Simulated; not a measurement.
# GeS4Na3, revPBE: a self-consistent calculation at fixed positions

Program: an electronic-structure code (development build), plane waves with its own PAW datasets. The cell is a known structure type with other elements put in, at an estimated volume. It was generated, and needn't be a real material.

## Input

Lengths are in Å, energies in eV and positions fractional. Keys for the starting density, mixing and convergence are left out.

```yaml
crystal:
  lattice:
    - [-3.596639, 3.596639, 3.596639]
    - [3.596639, -3.596639, 3.596639]
    - [3.596639, 3.596639, -3.596639]
  atoms:
    - { symbol: Ge, position: [0.0, 0.0, 0.0] }
    - { symbol: S, position: [0.3804, 0.3804, 0.3804] }
    - { symbol: S, position: [0.6196, 0.0, 0.0] }
    - { symbol: S, position: [0.0, 0.0, 0.6196] }
    - { symbol: S, position: [0.0, 0.6196, 0.0] }
    - { symbol: Na, position: [0.0, 0.5, 0.5] }
    - { symbol: Na, position: [0.5, 0.0, 0.5] }
    - { symbol: Na, position: [0.5, 0.5, 0.0] }
kpoints:
  mp_grid: { grid: [4, 4, 4], shift: [0.0, 0.0, 0.0] }
magnetization:
  spin_polarized: false
scf:
  occupations: { method: cold, width: 0.092 }
  lower_state_search: "off"
hamiltonian:
  pseudopotentials: { kind: paw }
  xc: revpbe
basis:
  ecutwfc: 420
```

## Result

- Free energy: -12388.0852 eV per cell, -1548.5106 eV per atom (its zero depends on the PAW datasets)
- Energy extrapolated to zero smearing: -12388.0868 eV per cell
- Valence electrons: 65
- k-points at the start of the run: 8
- Spin: not polarised

Electrons near each atom are the smooth valence density's integral over a sphere (radii in Å: Ge 1.40, S 1.32, Na 1.40). The spheres may overlap, only waves up to 11 Å⁻¹ are summed, and the values aren't ionic charges.

| Atom | Electrons |
|---|---|
| Ge 1 | 12.92 |
| S 2 | 5.20 |
| S 3 | 5.20 |
| S 4 | 5.20 |
| S 5 | 5.20 |
| Na 6 | 8.19 |
| Na 7 | 8.19 |
| Na 8 | 8.19 |

Long-wave Fourier components of the smooth valence density, as its integral over the cell times exp(-iG·r), in electrons:

| h k l | d, Å | Re | Im |
|---|---|---|---|
| 0 0 1 | 5.086 | 6.54 | 0.00 |
| 0 1 0 | 5.086 | 6.54 | 0.00 |
| 0 1 -1 | 5.086 | 6.54 | 0.00 |
| 1 0 0 | 5.086 | 6.54 | 0.00 |
| 1 0 -1 | 5.086 | 6.54 | 0.00 |
| 1 -1 0 | 5.086 | 6.54 | 0.00 |
| 1 1 -1 | 3.597 | 21.7 | 0.00 |
| 1 -1 1 | 3.597 | 21.7 | 0.00 |
| 1 -1 -1 | 3.597 | 21.7 | 0.00 |
| 0 1 1 | 2.937 | 1.82 | 6.08 |
| 0 1 -2 | 2.937 | 1.82 | 6.08 |
| 0 2 -1 | 2.937 | 1.82 | -6.08 |
| 1 0 1 | 2.937 | 1.82 | 6.08 |
| 1 0 -2 | 2.937 | 1.82 | 6.08 |

This state isn't known to be the ground state.
